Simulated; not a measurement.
# CH3Cl, LDA: a self-consistent calculation at fixed positions

Program: an electronic-structure code (development build), plane waves with its own PAW datasets. The system is an isolated atom, molecule or cluster in a periodic box.

## Input

Lengths are in Å, energies in eV and positions fractional. Keys for the starting density, mixing and convergence are left out.

```yaml
crystal:
  lattice:
    - [10.288238, 0.0, 0.0]
    - [0.0, 9.585732, 0.0]
    - [0.0, 0.0, 9.590963]
  atoms:
    - { symbol: C, position: [0.542997756, 0.509813425, 0.522409824] }
    - { symbol: H, position: [0.615345555, 0.581307304, 0.541444366] }
    - { symbol: Cl, position: [0.384654445, 0.58715553, 0.549264848] }
    - { symbol: H, position: [0.546020261, 0.482324859, 0.412619308] }
    - { symbol: H, position: [0.555424913, 0.41284447, 0.587380692] }
kpoints:
  mp_grid: { grid: [1, 1, 1], shift: [0.0, 0.0, 0.0] }
magnetization:
  spin_polarized: false
scf:
  occupations: { method: gaussian, width: 0.1304 }
  lower_state_search: "off"
hamiltonian:
  pseudopotentials: { kind: paw }
  xc: lda
basis:
  ecutwfc: 420
```

## Result

- Free energy: -1334.3228 eV per cell, -266.8646 eV per atom (its zero depends on the PAW datasets)
- Energy extrapolated to zero smearing: -1334.3228 eV per cell
- Valence electrons: 14
- k-points at the start of the run: 1
- Spin: not polarised

Electrons near each atom are the smooth valence density's integral over a sphere (radii in Å: C 1.06, H 0.66, Cl 1.28). The spheres may overlap, only waves up to 11 Å⁻¹ are summed, and the values aren't ionic charges.

| Atom | Electrons |
|---|---|
| C 1 | 4.48 |
| H 2 | 0.94 |
| Cl 3 | 6.29 |
| H 4 | 0.87 |
| H 5 | 0.81 |

Long-wave Fourier components of the smooth valence density, as its integral over the cell times exp(-iG·r), in electrons:

| h k l | d, Å | Re | Im |
|---|---|---|---|
| 1 0 0 | 10.288 | -11.1 | -2.30 |
| 0 0 1 | 9.591 | -12.5 | 2.79 |
| 0 1 0 | 9.586 | -11.9 | 3.57 |
| 1 0 1 | 7.015 | 10.9 | -0.11 |
| 1 0 -1 | 7.015 | 9.01 | 4.06 |
| 1 1 0 | 7.013 | 11.6 | -0.90 |
| 1 -1 0 | 7.013 | 7.57 | 4.07 |
| 0 1 1 | 6.780 | 9.74 | -5.46 |
| 0 1 -1 | 6.780 | 11.6 | -0.96 |
| 1 1 1 | 5.661 | -10.4 | 3.17 |
| 1 1 -1 | 5.661 | -10.2 | -1.37 |
| 1 -1 1 | 5.661 | -8.24 | -2.49 |
| 1 -1 -1 | 5.661 | -5.46 | -4.69 |
| 2 0 0 | 5.144 | 4.92 | 2.09 |

This state isn't known to be the ground state.
